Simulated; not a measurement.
# Ga8O16Cu8P, a composed functional: a self-consistent calculation at fixed positions

Program: an electronic-structure code (development build), plane waves with its own PAW datasets. The cell is a crystal's, with a point defect. It was generated, and needn't be a real material.

## Input

Lengths are in Å, energies in eV and positions fractional. Keys for the starting density, mixing and convergence are left out.

```yaml
crystal:
  lattice:
    - [1.469973, -2.615953, -5.139784]
    - [-0.037908, 3.263972, -5.288497]
    - [11.003093, 2.816564, 5.348179]
  atoms:
    - { symbol: Ga, position: [0.24778, 0.246278, 0.245879] }
    - { symbol: Ga, position: [0.255303, 0.751655, 0.252941] }
    - { symbol: Ga, position: [0.73429, 0.263444, 0.241126] }
    - { symbol: Ga, position: [0.754853, 0.256099, 0.746606] }
    - { symbol: Ga, position: [0.729082, 0.770556, 0.247446] }
    - { symbol: Ga, position: [0.746455, 0.769549, 0.746614] }
    - { symbol: Ga, position: [0.259836, 0.235712, 0.743941] }
    - { symbol: Ga, position: [0.268232, 0.752957, 0.756112] }
    - { symbol: O, position: [0.555305, 0.069084, 0.175715] }
    - { symbol: O, position: [0.56325, 0.58133, 0.163004] }
    - { symbol: O, position: [0.06422, 0.053959, 0.164267] }
    - { symbol: O, position: [0.05363, 0.057349, 0.662496] }
    - { symbol: O, position: [0.064334, 0.547725, 0.160138] }
    - { symbol: O, position: [0.058307, 0.555017, 0.657174] }
    - { symbol: O, position: [0.562395, 0.057571, 0.669376] }
    - { symbol: O, position: [0.535093, 0.552044, 0.664138] }
    - { symbol: O, position: [0.432018, 0.454326, 0.324286] }
    - { symbol: O, position: [0.424547, 0.960381, 0.330255] }
    - { symbol: O, position: [0.959449, 0.416142, 0.338193] }
    - { symbol: O, position: [0.93602, 0.487527, 0.834777] }
    - { symbol: O, position: [0.94021, 0.933562, 0.323356] }
    - { symbol: O, position: [0.959122, 0.934267, 0.841868] }
    - { symbol: O, position: [0.425561, 0.444593, 0.831516] }
    - { symbol: O, position: [0.430286, 0.9759, 0.842159] }
    - { symbol: Cu, position: [0.996985, 0.988176, 0.995716] }
    - { symbol: Cu, position: [0.008193, 0.489146, 0.001752] }
    - { symbol: Cu, position: [0.491853, 0.995756, 0.992303] }
    - { symbol: Cu, position: [0.508785, 0.991039, 0.500352] }
    - { symbol: Cu, position: [0.492649, 0.499908, 0.011995] }
    - { symbol: Cu, position: [0.505817, 0.499269, 0.502341] }
    - { symbol: Cu, position: [0.007471, 0.011337, 0.504064] }
    - { symbol: Cu, position: [0.974831, 0.524874, 0.499247] }
    - { symbol: P, position: [0.580119, 0.151519, 0.854319] }
kpoints:
  mp_grid: { grid: [4, 4, 2], shift: [0.5, 0.5, 0.5] }
magnetization:
  spin_polarized: false
scf:
  occupations: { method: methfessel_paxton, width: 0.0118 }
  lower_state_search: "off"
hamiltonian:
  pseudopotentials: { kind: paw }
  xc: { exchange: b88, correlation: pbe }
basis:
  ecutwfc: 420
```

## Result

- Free energy: -93255.1257 eV per cell, -2825.9129 eV per atom (its zero depends on the PAW datasets)
- Energy extrapolated to zero smearing: -93255.1256 eV per cell
- Valence electrons: 357
- k-points at the start of the run: 16
- Spin: not polarised

Electrons near each atom are the smooth valence density's integral over a sphere (radii in Å: Ga 1.40, O 0.95, Cu 1.40, P 1.39). The spheres may overlap, only waves up to 11 Å⁻¹ are summed, and the values aren't ionic charges.

| Atom | Electrons |
|---|---|
| Ga 1 | 13.00 |
| Ga 2 | 12.85 |
| Ga 3 | 12.71 |
| Ga 4 | 12.68 |
| Ga 5 | 12.88 |
| Ga 6 | 12.84 |
| Ga 7 | 13.31 |
| Ga 8 | 12.67 |
| O 9 | 5.77 |
| O 10 | 5.77 |
| O 11 | 5.71 |
| O 12 | 5.72 |
| O 13 | 5.68 |
| O 14 | 5.67 |
| O 15 | 5.77 |
| O 16 | 5.71 |
| O 17 | 5.72 |
| O 18 | 5.75 |
| O 19 | 5.66 |
| O 20 | 5.66 |
| O 21 | 5.70 |
| O 22 | 5.77 |
| O 23 | 5.92 |
| O 24 | 5.95 |
| Cu 25 | 18.72 |
| Cu 26 | 18.54 |
| Cu 27 | 18.70 |
| Cu 28 | 18.34 |
| Cu 29 | 18.72 |
| Cu 30 | 18.34 |
| Cu 31 | 18.40 |
| Cu 32 | 18.61 |
| P 33 | 7.29 |

Long-wave Fourier components of the smooth valence density, as its integral over the cell times exp(-iG·r), in electrons:

| h k l | d, Å | Re | Im |
|---|---|---|---|
| 0 0 1 | 12.020 | 3.98 | 3.15 |
| 0 0 2 | 6.010 | 3.76 | -1.58 |
| 0 1 0 | 5.313 | 5.28 | -0.17 |
| 1 1 -1 | 5.218 | 4.38 | 6.96 |
| 0 1 -1 | 5.151 | 0.02 | -6.99 |
| 1 0 0 | 5.088 | -6.82 | -0.57 |
| 1 1 0 | 5.043 | -1.94 | 1.57 |
| 1 0 -1 | 4.958 | -0.07 | -3.77 |
| 0 1 1 | 4.613 | 2.58 | 2.29 |
| 1 1 -2 | 4.565 | 3.62 | 2.17 |
| 1 0 1 | 4.454 | -3.08 | -4.74 |
| 0 1 -2 | 4.311 | -3.13 | -3.44 |
| 1 1 1 | 4.235 | -4.21 | 4.21 |
| 1 0 -2 | 4.204 | 4.79 | 2.61 |

This state isn't known to be the ground state.
